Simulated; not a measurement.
# Bi2Na6P, PBE: a self-consistent calculation at fixed positions

Program: an electronic-structure code (development build), plane waves with its own PAW datasets. The cell is a crystal's, with a point defect. It was generated, and needn't be a real material.

## Input

Lengths are in Å, energies in eV and positions fractional. Keys for the starting density, mixing and convergence are left out.

```yaml
crystal:
  lattice:
    - [5.598117, -0.064008, -0.162898]
    - [-2.854492, 4.962112, 0.151601]
    - [-0.288689, 0.143556, 9.659742]
  atoms:
    - { symbol: Bi, position: [0.350189, 0.697604, 0.257395] }
    - { symbol: Bi, position: [0.619357, 0.314396, 0.746758] }
    - { symbol: Na, position: [0.015999, 0.99129, 0.240999] }
    - { symbol: Na, position: [0.042009, 0.035525, 0.74437] }
    - { symbol: Na, position: [0.323867, 0.645281, 0.603697] }
    - { symbol: Na, position: [0.691507, 0.304686, 0.059813] }
    - { symbol: Na, position: [0.300979, 0.675615, 0.917562] }
    - { symbol: Na, position: [0.595159, 0.259378, 0.437474] }
    - { symbol: P, position: [0.837892, 0.93321, 0.488037] }
kpoints:
  mp_grid: { grid: [4, 4, 2], shift: [0.0, 0.0, 0.5] }
magnetization:
  spin_polarized: false
scf:
  occupations: { method: cold, width: 0.0587 }
  lower_state_search: "off"
hamiltonian:
  pseudopotentials: { kind: paw }
  xc: pbe
basis:
  ecutwfc: 420
```

## Result

- Free energy: -34468.1548 eV per cell, -3829.7950 eV per atom (its zero depends on the PAW datasets)
- Energy extrapolated to zero smearing: -34468.1533 eV per cell
- Valence electrons: 89
- k-points at the start of the run: 16
- Spin: not polarised

Electrons near each atom are the smooth valence density's integral over a sphere (radii in Å: Bi 1.40, Na 1.40, P 1.39). The spheres may overlap, only waves up to 11 Å⁻¹ are summed, and the values aren't ionic charges.

| Atom | Electrons |
|---|---|
| Bi 1 | 12.83 |
| Bi 2 | 12.91 |
| Na 3 | 8.36 |
| Na 4 | 8.38 |
| Na 5 | 8.27 |
| Na 6 | 8.25 |
| Na 7 | 8.24 |
| Na 8 | 8.27 |
| P 9 | 4.16 |

Long-wave Fourier components of the smooth valence density, as its integral over the cell times exp(-iG·r), in electrons:

| h k l | d, Å | Re | Im |
|---|---|---|---|
| 0 0 1 | 9.644 | -4.74 | 2.75 |
| 0 1 0 | 4.928 | -1.01 | -1.56 |
| 1 -1 0 | 4.907 | -10.9 | -0.22 |
| 0 0 2 | 4.822 | -17.8 | -0.83 |
| 1 0 0 | 4.818 | -13.4 | -3.86 |
| 1 -1 -1 | 4.494 | -13.6 | -2.88 |
| 0 1 1 | 4.439 | 6.42 | -4.67 |
| 1 0 -1 | 4.375 | 5.67 | 1.13 |
| 0 1 -1 | 4.339 | -13.7 | 4.54 |
| 1 -1 1 | 4.263 | 1.41 | -0.04 |
| 1 0 1 | 4.248 | -0.23 | -2.40 |
| 1 -1 -2 | 3.558 | -15.1 | 2.14 |
| 0 1 2 | 3.496 | -10.7 | -1.56 |
| 1 0 -2 | 3.473 | -10.3 | 10.5 |

This state isn't known to be the ground state.
